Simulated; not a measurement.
# Sb4Pr2H2Co, r2SCAN +U: a self-consistent calculation at fixed positions

Program: an electronic-structure code (development build), plane waves with its own PAW datasets. The cell is a crystal's, with a point defect. It was generated, and needn't be a real material.

## Input

Lengths are in Å, energies in eV and positions fractional. Keys for the starting density, mixing and convergence are left out.

```yaml
crystal:
  lattice:
    - [4.171861, -0.045282, 0.006098]
    - [-0.045282, 4.310411, -0.0582]
    - [0.013376, -0.127665, 9.533875]
  atoms:
    - { symbol: Sb, position: [0.750138, 0.256022, 0.502055] }
    - { symbol: Sb, position: [0.257066, 0.724098, 0.493936] }
    - { symbol: Sb, position: [0.242543, 0.230923, 0.645967] }
    - { symbol: Sb, position: [0.762057, 0.741003, 0.34267] }
    - { symbol: Pr, position: [0.226701, 0.301313, 0.261735] }
    - { symbol: Pr, position: [0.75088, 0.730153, 0.748715] }
    - { symbol: H, position: [0.744942, 0.243804, 0.009923] }
    - { symbol: H, position: [0.269988, 0.733972, 0.994824] }
    - { symbol: Co, position: [0.036059, 0.226877, 0.933927] }
kpoints:
  mp_grid: { grid: [4, 4, 2], shift: [0.5, 0.0, 0.0] }
magnetization:
  spin_polarized: false
scf:
  occupations: { method: fermi_dirac }
hamiltonian:
  pseudopotentials: { kind: paw }
  xc: r2scan
  hubbard:
    projectors: all-electron-ortho-atomic
    sites:
      - { species: Co, l: d, u_eff: 6.91 }
      - { species: Pr, l: f, u_eff: 2.2 }
basis:
  ecutwfc: 500
```

## Result

- Free energy: -45037.7545 eV per cell, -5004.1949 eV per atom (its zero depends on the PAW datasets)
- Energy extrapolated to zero smearing: -45037.6573 eV per cell
- Valence electrons: 105
- k-points at the start of the run: 16
- Spin: not polarised

Electrons near each atom are the smooth valence density's integral over a sphere (radii in Å: Sb 1.40, Pr 1.40, H 0.66, Co 1.39). The spheres may overlap, only waves up to 11 Å⁻¹ are summed, and the values aren't ionic charges.

| Atom | Electrons |
|---|---|
| Sb 1 | 13.92 |
| Sb 2 | 13.92 |
| Sb 3 | 13.80 |
| Sb 4 | 13.77 |
| Pr 5 | 10.67 |
| Pr 6 | 10.55 |
| H 7 | 0.72 |
| H 8 | 0.54 |
| Co 9 | 16.45 |

Eigenvalues of the Hubbard occupation matrices (for one spin):

- Pr 5 4f: 0.01 0.01 0.01 0.03 0.05 0.06 0.95
- Pr 6 4f: 0.01 0.01 0.02 0.03 0.04 0.04 0.97
- Co 9 3d: 0.06 0.90 0.97 0.98 0.99

Long-wave Fourier components of the smooth valence density, as its integral over the cell times exp(-iG·r), in electrons:

| h k l | d, Å | Re | Im |
|---|---|---|---|
| 0 0 1 | 9.531 | -28.4 | 5.66 |
| 0 0 2 | 4.766 | 9.87 | 12.2 |
| 0 1 0 | 4.309 | -3.21 | -14.1 |
| 1 0 0 | 4.171 | 16.0 | -3.02 |
| 0 1 -1 | 3.966 | -4.92 | -15.5 |
| 0 1 1 | 3.887 | 12.5 | -7.65 |
| 1 0 1 | 3.825 | 15.1 | 2.50 |
| 1 0 -1 | 3.818 | 8.74 | -5.78 |
| 0 1 -2 | 3.240 | 9.98 | -9.88 |
| 0 0 3 | 3.177 | 6.63 | 13.1 |
| 0 1 2 | 3.154 | -5.92 | -10.9 |
| 1 0 2 | 3.143 | -6.38 | 6.31 |
| 1 0 -2 | 3.135 | 19.5 | -12.7 |
| 1 -1 0 | 3.029 | 13.8 | 13.6 |

This state isn't known to be the ground state.
